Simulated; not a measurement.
# Cu2Sb2Sr2, PBE: a self-consistent calculation at fixed positions

Program: an electronic-structure code (development build), plane waves with its own PAW datasets. The cell is a known structure type with other elements put in, then strained and with its atoms displaced. It was generated, and needn't be a real material.

## Input

Lengths are in Å, energies in eV and positions fractional. Keys for the starting density, mixing and convergence are left out.

```yaml
crystal:
  lattice:
    - [2.353924, 3.92104, 0.029347]
    - [-2.237224, 3.853663, 0.015664]
    - [0.024517, 0.046561, 8.10251]
  atoms:
    - { symbol: Cu, position: [0.978643, 0.024101, 0.007898] }
    - { symbol: Cu, position: [0.964203, 0.994662, 0.486827] }
    - { symbol: Sb, position: [0.310442, 0.32701, 0.757403] }
    - { symbol: Sb, position: [0.66147, 0.696235, 0.245325] }
    - { symbol: Sr, position: [0.304884, 0.34198, 0.268644] }
    - { symbol: Sr, position: [0.661454, 0.632896, 0.738074] }
kpoints:
  mp_grid: { grid: [5, 5, 3], shift: [0.0, 0.5, 0.0] }
magnetization:
  spin_polarized: false
scf:
  occupations: { method: fermi_dirac }
  lower_state_search: "off"
hamiltonian:
  pseudopotentials: { kind: paw }
  xc: pbe
basis:
  ecutwfc: 420
```

## Result

- Free energy: -33302.7721 eV per cell, -5550.4620 eV per atom (its zero depends on the PAW datasets)
- Energy extrapolated to zero smearing: -33302.7401 eV per cell
- Valence electrons: 88
- k-points at the start of the run: 38
- Spin: not polarised

Electrons near each atom are the smooth valence density's integral over a sphere (radii in Å: Cu 1.40, Sb 1.40, Sr 1.40). The spheres may overlap, only waves up to 11 Å⁻¹ are summed, and the values aren't ionic charges.

| Atom | Electrons |
|---|---|
| Cu 1 | 18.10 |
| Cu 2 | 18.17 |
| Sb 3 | 13.38 |
| Sb 4 | 13.39 |
| Sr 5 | 8.50 |
| Sr 6 | 8.47 |

Long-wave Fourier components of the smooth valence density, as the integral over the cell of the density times exp(-iG·r), in electrons:

| h k l | d, Å | Re | Im |
|---|---|---|---|
| 0 0 1 | 8.102 | -0.60 | -2.38 |
| 0 0 2 | 4.051 | -2.18 | 1.98 |
| 1 0 0 | 4.004 | 16.8 | 4.35 |
| 0 1 0 | 3.902 | 16.1 | -1.86 |
| 1 1 0 | 3.886 | 12.7 | 2.65 |
| 1 0 1 | 3.605 | 8.93 | -2.81 |
| 1 0 -1 | 3.574 | -8.12 | 0.18 |
| 1 1 1 | 3.519 | -5.02 | -4.68 |
| 0 1 1 | 3.516 | 9.85 | -6.86 |
| 0 1 -1 | 3.514 | -9.50 | 1.32 |
| 1 1 -1 | 3.488 | 6.12 | -3.76 |
| 1 0 2 | 2.863 | 41.5 | 6.89 |
| 1 0 -2 | 2.832 | 36.5 | 5.14 |
| 1 1 2 | 2.820 | 38.9 | 4.51 |

This state isn't known to be the ground state.
